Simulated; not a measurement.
# Co5Tb, a composed functional: a self-consistent calculation at fixed positions

Program: an electronic-structure code (development build), plane waves with its own PAW datasets. The cell is a known structure type with other elements put in, at an estimated volume. It was generated, and needn't be a real material.

## Input

Lengths are in Å, energies in eV and positions fractional. Keys for the starting density, mixing and convergence are left out.

```yaml
crystal:
  lattice:
    - [4.965033, 0.0, 0.0]
    - [-2.482516, 4.299844, 0.0]
    - [0.0, 0.0, 4.074968]
  atoms:
    - { symbol: Co, position: [0.5, 0.0, 0.5] }
    - { symbol: Co, position: [0.5, 0.5, 0.5] }
    - { symbol: Co, position: [0.0, 0.5, 0.5] }
    - { symbol: Tb, position: [0.0, 0.0, 0.0] }
    - { symbol: Co, position: [0.3333, 0.6667, 0.0] }
    - { symbol: Co, position: [0.6666, 0.3333, 0.0] }
kpoints:
  mp_grid: { grid: [3, 3, 3], shift: [0, 0, 0] }
magnetization:
  spin_polarized: false
scf:
  occupations: { method: fermi_dirac }
hamiltonian:
  pseudopotentials: { kind: paw }
  xc: { exchange: pbe, correlation: pbe, exx: { coeff: 0.189 } }
basis:
  ecutwfc: 420
```

## Result

The hybrid ran on the mesh above. Its free energy and density were then corrected to a 4×4×5 mesh, by adding the change that a PBE run showed between the two meshes.

- Free energy: -35555.8150 eV per cell, -5925.9692 eV per atom (its zero depends on the PAW datasets)
- Valence electrons: 104
- Spin: not polarised

Electrons near each atom are the smooth valence density's integral over a sphere (radii in Å: Co 1.39, Tb 1.40). The spheres may overlap, only waves up to 11 Å⁻¹ are summed, and the values aren't ionic charges.

| Atom | Electrons |
|---|---|
| Co 1 | 16.91 |
| Co 2 | 16.91 |
| Co 3 | 16.91 |
| Tb 4 | 16.71 |
| Co 5 | 16.78 |
| Co 6 | 16.78 |

Long-wave Fourier components of the smooth valence density, as its integral over the cell times exp(-iG·r), in electrons:

| h k l | d, Å | Re | Im |
|---|---|---|---|
| 1 0 0 | 4.300 | -14.7 | 0.00 |
| 1 -1 0 | 4.300 | -14.7 | 0.00 |
| 0 1 0 | 4.300 | -14.7 | 0.00 |
| 0 0 1 | 4.075 | -0.24 | 0.00 |
| 1 0 1 | 2.958 | 11.4 | 0.00 |
| 1 0 -1 | 2.958 | 11.4 | 0.00 |
| 1 -1 1 | 2.958 | 11.4 | 0.00 |
| 1 -1 -1 | 2.958 | 11.4 | 0.00 |
| 0 1 1 | 2.958 | 11.4 | 0.00 |
| 0 1 -1 | 2.958 | 11.4 | 0.00 |
| 2 -1 0 | 2.482 | 20.9 | 0.01 |
| 1 -2 0 | 2.482 | 20.9 | 0.01 |
| 1 1 0 | 2.482 | 20.9 | 0.01 |
| 2 0 0 | 2.150 | 28.6 | -0.01 |

This state isn't known to be the ground state.
